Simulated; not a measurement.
# Ba2CaOsO6, a composed functional: a self-consistent calculation at fixed positions

Program: an electronic-structure code (development build), plane waves with its own PAW datasets. The cell is strained, with displaced atoms. It was generated, and needn't be a real material.

## Input

Lengths are in Å, energies in eV and positions fractional. Keys for the starting density, mixing and convergence are left out.

```yaml
crystal:
  lattice:
    - [-0.010903, 4.122879, 4.119094]
    - [4.124823, -0.022771, 4.130961]
    - [4.110815, 4.120738, -0.008763]
  atoms:
    - { symbol: Ba, position: [0.2463, 0.269869, 0.225767] }
    - { symbol: Ba, position: [0.757295, 0.729778, 0.757529] }
    - { symbol: Ca, position: [0.518338, 0.480717, 0.483842] }
    - { symbol: Os, position: [0.966468, 0.997347, 0.009322] }
    - { symbol: O, position: [0.780699, 0.241389, 0.233862] }
    - { symbol: O, position: [0.203181, 0.781943, 0.244654] }
    - { symbol: O, position: [0.199277, 0.772917, 0.77653] }
    - { symbol: O, position: [0.756189, 0.251066, 0.774268] }
    - { symbol: O, position: [0.232488, 0.243214, 0.775518] }
    - { symbol: O, position: [0.779869, 0.74272, 0.232609] }
kpoints:
  mp_grid: { grid: [2, 2, 2], shift: [0, 0, 0] }
magnetization:
  spin_polarized: false
scf:
  occupations: { method: fermi_dirac, width: 0.0584 }
hamiltonian:
  pseudopotentials: { kind: paw }
  xc:
    exchange: hjs_pbesol
    correlation: pbesol
    exx: { coeff: 0.208, omega: 0.19 }
basis:
  ecutwfc: 420
```

## Result

The hybrid ran on the mesh above. Its free energy and density were then corrected to a 4×4×4 mesh, by adding the change that a PBEsol run showed between the two meshes.

- Free energy: -28233.2283 eV per cell, -2823.3228 eV per atom (its zero depends on the PAW datasets)
- Valence electrons: 82
- k-points at the start of the run: 8
- Spin: not polarised

Electrons near each atom are the smooth valence density's integral over a sphere (radii in Å: Ba 1.40, Ca 1.40, Os 1.40, O 0.95). The spheres may overlap, only waves up to 11 Å⁻¹ are summed, and the values aren't ionic charges.

| Atom | Electrons |
|---|---|
| Ba 1 | 7.37 |
| Ba 2 | 7.37 |
| Ca 3 | 9.06 |
| Os 4 | 15.88 |
| O 5 | 5.76 |
| O 6 | 5.69 |
| O 7 | 5.72 |
| O 8 | 5.77 |
| O 9 | 5.66 |
| O 10 | 5.79 |

Long-wave Fourier components of the smooth valence density, as its integral over the cell times exp(-iG·r), in electrons:

| h k l | d, Å | Re | Im |
|---|---|---|---|
| 0 1 0 | 4.786 | 5.17 | -0.96 |
| 1 0 0 | 4.768 | 10.9 | 3.60 |
| 0 0 1 | 4.764 | 9.75 | -1.54 |
| 1 1 1 | 4.751 | 5.96 | 0.99 |
| 1 0 1 | 4.133 | 18.3 | 0.12 |
| 1 1 0 | 4.129 | 17.7 | 3.08 |
| 0 1 1 | 4.123 | 17.9 | -0.23 |
| 0 1 -1 | 2.929 | 12.0 | 0.09 |
| 1 -1 0 | 2.928 | 12.3 | -3.36 |
| 1 2 1 | 2.919 | 11.3 | 2.21 |
| 1 0 -1 | 2.917 | 11.9 | 1.63 |
| 2 1 1 | 2.914 | 11.2 | 3.46 |
| 1 1 2 | 2.910 | 11.8 | 3.54 |
| 1 -1 1 | 2.499 | 2.38 | 1.39 |

This state isn't known to be the ground state.
